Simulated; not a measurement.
# SrAu2Si2, a composed functional: a self-consistent calculation at fixed positions

Program: an electronic-structure code (development build), plane waves with its own PAW datasets. The cell is a known structure type with other elements put in, then strained and with its atoms displaced. It was generated, and needn't be a real material.

## Input

Lengths are in Å, energies in eV and positions fractional. Keys for the starting density, mixing and convergence are left out.

```yaml
crystal:
  lattice:
    - [0.044447, 4.419245, 0.026417]
    - [4.441922, 0.044447, 0.094285]
    - [2.13384, 2.201209, -5.18506]
  atoms:
    - { symbol: Sr, position: [0.999282, 0.9972, 0.99836] }
    - { symbol: Au, position: [0.708547, 0.231959, 0.499718] }
    - { symbol: Au, position: [0.175401, 0.835336, 0.466458] }
    - { symbol: Si, position: [0.343271, 0.398602, 0.317556] }
    - { symbol: Si, position: [0.585817, 0.639639, 0.72973] }
kpoints:
  mp_grid: { grid: [3, 3, 2], shift: [0, 0, 0] }
magnetization:
  spin_polarized: false
scf:
  occupations: { method: fermi_dirac }
hamiltonian:
  pseudopotentials: { kind: paw }
  xc: { exchange: pbesol, correlation: pbesol, exx: { coeff: 0.234 } }
basis:
  ecutwfc: 420
```

## Result

The hybrid ran on the mesh above. Its free energy and density were then corrected to a 5×4×4 mesh, by adding the change that a PBEsol run showed between the two meshes.

- Free energy: -30849.8386 eV per cell, -6169.9677 eV per atom (its zero depends on the PAW datasets)
- Valence electrons: 56
- k-points at the start of the run: 10
- Spin: not polarised

Electrons near each atom are the smooth valence density's integral over a sphere (radii in Å: Sr 1.40, Au 1.40, Si 1.40). The spheres may overlap, only waves up to 11 Å⁻¹ are summed, and the values aren't ionic charges.

| Atom | Electrons |
|---|---|
| Sr 1 | 8.04 |
| Au 2 | 18.21 |
| Au 3 | 18.19 |
| Si 4 | 3.73 |
| Si 5 | 3.29 |

Long-wave Fourier components of the smooth valence density, as its integral over the cell times exp(-iG·r), in electrons:

| h k l | d, Å | Re | Im |
|---|---|---|---|
| 0 0 1 | 5.242 | -25.7 | -3.12 |
| 0 1 0 | 4.150 | 12.5 | -1.48 |
| 1 0 0 | 4.088 | 6.18 | 0.42 |
| 1 0 1 | 4.055 | -0.98 | -2.79 |
| 0 1 1 | 4.027 | -1.82 | 1.32 |
| 1 1 1 | 3.163 | -16.4 | -6.25 |
| 1 -1 0 | 3.101 | -11.5 | -11.3 |
| 0 1 -1 | 2.803 | -3.06 | 2.94 |
| 1 0 -1 | 2.756 | 5.33 | 0.46 |
| 1 1 0 | 2.754 | 25.0 | 3.37 |
| 1 0 2 | 2.726 | 10.9 | 3.55 |
| 1 -1 1 | 2.694 | 17.7 | 11.4 |
| 0 1 2 | 2.691 | 7.60 | -0.41 |
| 1 1 2 | 2.664 | 22.6 | 7.82 |

This state isn't known to be the ground state.
